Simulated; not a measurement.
# K2NaGeF6, r2SCAN: a self-consistent calculation at fixed positions

Program: an electronic-structure code (development build), plane waves with its own PAW datasets. The cell is a known structure type with other elements put in, at an estimated volume. It was generated, and needn't be a real material.

## Input

Lengths are in Å, energies in eV and positions fractional. Keys for the starting density, mixing and convergence are left out.

```yaml
crystal:
  lattice:
    - [0.0, 4.043888, 4.043888]
    - [4.043888, 0.0, 4.043888]
    - [4.043888, 4.043888, 0.0]
  atoms:
    - { symbol: K, position: [0.25, 0.25, 0.25] }
    - { symbol: K, position: [0.75, 0.75, 0.75] }
    - { symbol: Na, position: [0.5, 0.5, 0.5] }
    - { symbol: Ge, position: [0.0, 0.0, 0.0] }
    - { symbol: F, position: [0.7775, 0.2225, 0.2225] }
    - { symbol: F, position: [0.2225, 0.7775, 0.2225] }
    - { symbol: F, position: [0.2225, 0.7775, 0.7775] }
    - { symbol: F, position: [0.7775, 0.2225, 0.7775] }
    - { symbol: F, position: [0.2225, 0.2225, 0.7775] }
    - { symbol: F, position: [0.7775, 0.7775, 0.2225] }
kpoints:
  mp_grid: { grid: [4, 4, 4], shift: [0.0, 0.0, 0.0] }
magnetization:
  spin_polarized: false
scf:
  occupations: { method: fermi_dirac }
  lower_state_search: "off"
hamiltonian:
  pseudopotentials: { kind: paw }
  xc: r2scan
total_charge: -2
basis:
  ecutwfc: 500
```

## Result

- Free energy: -13719.9078 eV per cell, -1371.9908 eV per atom (its zero depends on the PAW datasets)
- Energy extrapolated to zero smearing: -13719.8495 eV per cell
- Valence electrons: 85
- k-points at the start of the run: 8
- Spin: not polarised

Electrons near each atom are the smooth valence density's integral over a sphere (radii in Å: K 1.40, Na 1.40, Ge 1.40, F 0.96). The spheres may overlap, only waves up to 11 Å⁻¹ are summed, and the values aren't ionic charges.

| Atom | Electrons |
|---|---|
| K 1 | 7.99 |
| K 2 | 7.99 |
| Na 3 | 8.73 |
| Ge 4 | 15.78 |
| F 5 | 6.86 |
| F 6 | 6.86 |
| F 7 | 6.86 |
| F 8 | 6.86 |
| F 9 | 6.86 |
| F 10 | 6.86 |

Long-wave Fourier components of the smooth valence density, as its integral over the cell times exp(-iG·r), in electrons:

| h k l | d, Å | Re | Im |
|---|---|---|---|
| 0 0 1 | 4.670 | 10.4 | 0.00 |
| 0 1 0 | 4.670 | 10.4 | 0.00 |
| 1 0 0 | 4.670 | 10.4 | 0.00 |
| 1 1 1 | 4.670 | 10.4 | 0.00 |
| 0 1 1 | 4.044 | 19.0 | 0.00 |
| 1 0 1 | 4.044 | 19.0 | 0.00 |
| 1 1 0 | 4.044 | 19.0 | 0.00 |
| 0 1 -1 | 2.860 | 16.0 | 0.00 |
| 1 0 -1 | 2.860 | 16.0 | 0.00 |
| 1 1 2 | 2.860 | 16.0 | 0.00 |
| 1 2 1 | 2.860 | 16.0 | 0.00 |
| 1 -1 0 | 2.860 | 16.0 | 0.00 |
| 2 1 1 | 2.860 | 16.0 | 0.00 |
| 1 1 -1 | 2.439 | 1.02 | 0.00 |

This state isn't known to be the ground state.
